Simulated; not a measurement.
# Ga2F6, a composed functional: a self-consistent calculation at fixed positions

Program: an electronic-structure code (development build), plane waves with its own PAW datasets. The cell is a known structure type with other elements put in, then strained and with its atoms displaced. It was generated, and needn't be a real material.

## Input

Lengths are in Å, energies in eV and positions fractional. Keys for the starting density, mixing and convergence are left out.

```yaml
crystal:
  lattice:
    - [5.178693, 0.015359, 0.004629]
    - [-2.576045, 4.506016, -0.017121]
    - [-2.580812, 1.481741, 4.577222]
  atoms:
    - { symbol: Ga, position: [0.967351, 0.010536, 0.999364] }
    - { symbol: Ga, position: [0.494355, 0.518854, 0.490026] }
    - { symbol: F, position: [0.842531, 0.733093, 0.756841] }
    - { symbol: F, position: [0.252036, 0.327742, 0.747789] }
    - { symbol: F, position: [0.650205, 0.138801, 0.780288] }
    - { symbol: F, position: [0.168108, 0.24114, 0.29411] }
    - { symbol: F, position: [0.683628, 0.615255, 0.216815] }
    - { symbol: F, position: [0.330068, 0.863739, 0.209052] }
kpoints:
  mp_grid: { grid: [4, 4, 4], shift: [0.0, 0.0, 0.0] }
magnetization:
  spin_polarized: false
scf:
  occupations: { method: fermi_dirac }
  lower_state_search: "off"
hamiltonian:
  pseudopotentials: { kind: paw }
  xc: { exchange: rpw86, correlation: pbe }
basis:
  ecutwfc: 420
```

## Result

- Free energy: -12521.6433 eV per cell, -1565.2054 eV per atom (its zero depends on the PAW datasets)
- Energy extrapolated to zero smearing: -12521.6433 eV per cell
- Valence electrons: 68
- k-points at the start of the run: 36
- Spin: not polarised

Electrons near each atom are the smooth valence density's integral over a sphere (radii in Å: Ga 1.40, F 0.96). The spheres may overlap, only waves up to 11 Å⁻¹ are summed, and the values aren't ionic charges.

| Atom | Electrons |
|---|---|
| Ga 1 | 12.62 |
| Ga 2 | 12.78 |
| F 3 | 6.71 |
| F 4 | 6.72 |
| F 5 | 6.76 |
| F 6 | 6.74 |
| F 7 | 6.71 |
| F 8 | 6.70 |

Long-wave Fourier components of the smooth valence density, as its integral over the cell times exp(-iG·r), in electrons:

| h k l | d, Å | Re | Im |
|---|---|---|---|
| 0 0 1 | 4.584 | 2.61 | -0.13 |
| 0 1 0 | 4.297 | 0.21 | -0.94 |
| 1 0 0 | 4.278 | -3.01 | 0.52 |
| 1 -1 -1 | 4.254 | -2.80 | 0.73 |
| 1 0 -1 | 3.770 | 25.2 | 2.03 |
| 1 -1 0 | 3.762 | 28.0 | 2.39 |
| 0 1 1 | 3.762 | 26.5 | 2.56 |
| 0 1 -1 | 2.744 | 11.9 | -0.02 |
| 1 0 1 | 2.731 | 7.06 | 6.54 |
| 1 -1 -2 | 2.721 | 11.4 | 2.66 |
| 1 1 0 | 2.608 | 4.77 | -2.18 |
| 1 -2 -1 | 2.595 | 3.58 | 3.45 |
| 2 -1 -1 | 2.589 | 1.43 | 2.99 |
| 1 -1 1 | 2.349 | -2.77 | -1.43 |

This state isn't known to be the ground state.
